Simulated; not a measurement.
# InAg2Tb, PBE: a self-consistent calculation at fixed positions

Program: an electronic-structure code (development build), plane waves with its own PAW datasets. The cell is a slab in vacuum. It was generated, and needn't be a real material.

## Input

Lengths are in Å, energies in eV and positions fractional. Keys for the starting density, mixing and convergence are left out.

```yaml
crystal:
  lattice:
    - [4.823021, 0.0, 0.0]
    - [2.397159, -4.218255, 0.0]
    - [0.0, 0.0, 19.82071764]
  atoms:
    - { symbol: In, position: [0.196638, 0.209465, 0.52601586] }
    - { symbol: Ag, position: [0.542521, 0.558683, 0.57115579] }
    - { symbol: Ag, position: [0.894395, 0.867015, 0.47207236] }
    - { symbol: Tb, position: [0.530551, 0.563267, 0.42884421], spin: 6.0 }
kpoints:
  mp_grid: { grid: [4, 4, 1], shift: [0.5, 0.5, 0.0] }
magnetization:
  spin_polarized: true
scf:
  occupations: { method: fermi_dirac, width: 0.0313 }
hamiltonian:
  pseudopotentials: { kind: paw }
  xc: pbe
efield:
  axis: 3
  dipole_correction: true
basis:
  ecutwfc: 420
```

## Result

- Free energy: -30721.4291 eV per cell, -7680.3573 eV per atom (its zero depends on the PAW datasets)
- Energy extrapolated to zero smearing: -30721.4190 eV per cell
- Valence electrons: 70
- k-points at the start of the run: 8
- Spin: collinear
- Total spin moment of the cell: about 5.8 μB

Electrons near each atom are the smooth valence density's integral over a sphere (radii in Å: In 1.40, Ag 1.40, Tb 1.40). The spheres may overlap, only waves up to 11 Å⁻¹ are summed, and the values aren't ionic charges. The spin moments are the program's own, from other spheres that don't overlap.

| Atom | Electrons | Spin moment, μB |
|---|---|---|
| In 1 | 11.43 | -0.01 |
| Ag 2 | 18.00 | 0.00 |
| Ag 3 | 18.13 | 0.00 |
| Tb 4 | 16.78 | 5.67 |

Long-wave Fourier components of the smooth valence density, as its integral over the cell times exp(-iG·r), in electrons:

| h k l | d, Å | Re | Im |
|---|---|---|---|
| 0 0 1 | 19.821 | -65.0 | -1.12 |
| 0 0 2 | 9.910 | 51.4 | 2.06 |
| 0 0 3 | 6.607 | -33.0 | -2.80 |
| 0 0 4 | 4.955 | 14.0 | 3.43 |
| 0 1 0 | 4.218 | -14.5 | 13.1 |
| 1 0 0 | 4.193 | -13.3 | 7.13 |
| 1 1 0 | 4.181 | 17.1 | -6.88 |
| 0 1 1 | 4.126 | 15.4 | -13.8 |
| 0 1 -1 | 4.126 | 8.55 | -9.93 |
| 1 0 1 | 4.102 | 13.2 | -8.39 |
| 1 0 -1 | 4.102 | 8.15 | -4.40 |
| 1 1 1 | 4.091 | -10.7 | 4.17 |
| 1 1 -1 | 4.091 | -18.8 | 6.56 |
| 0 0 5 | 3.964 | 1.84 | -3.98 |

This state isn't known to be the ground state. An open f shell has many self-consistent states, and a run often ends in a higher one.
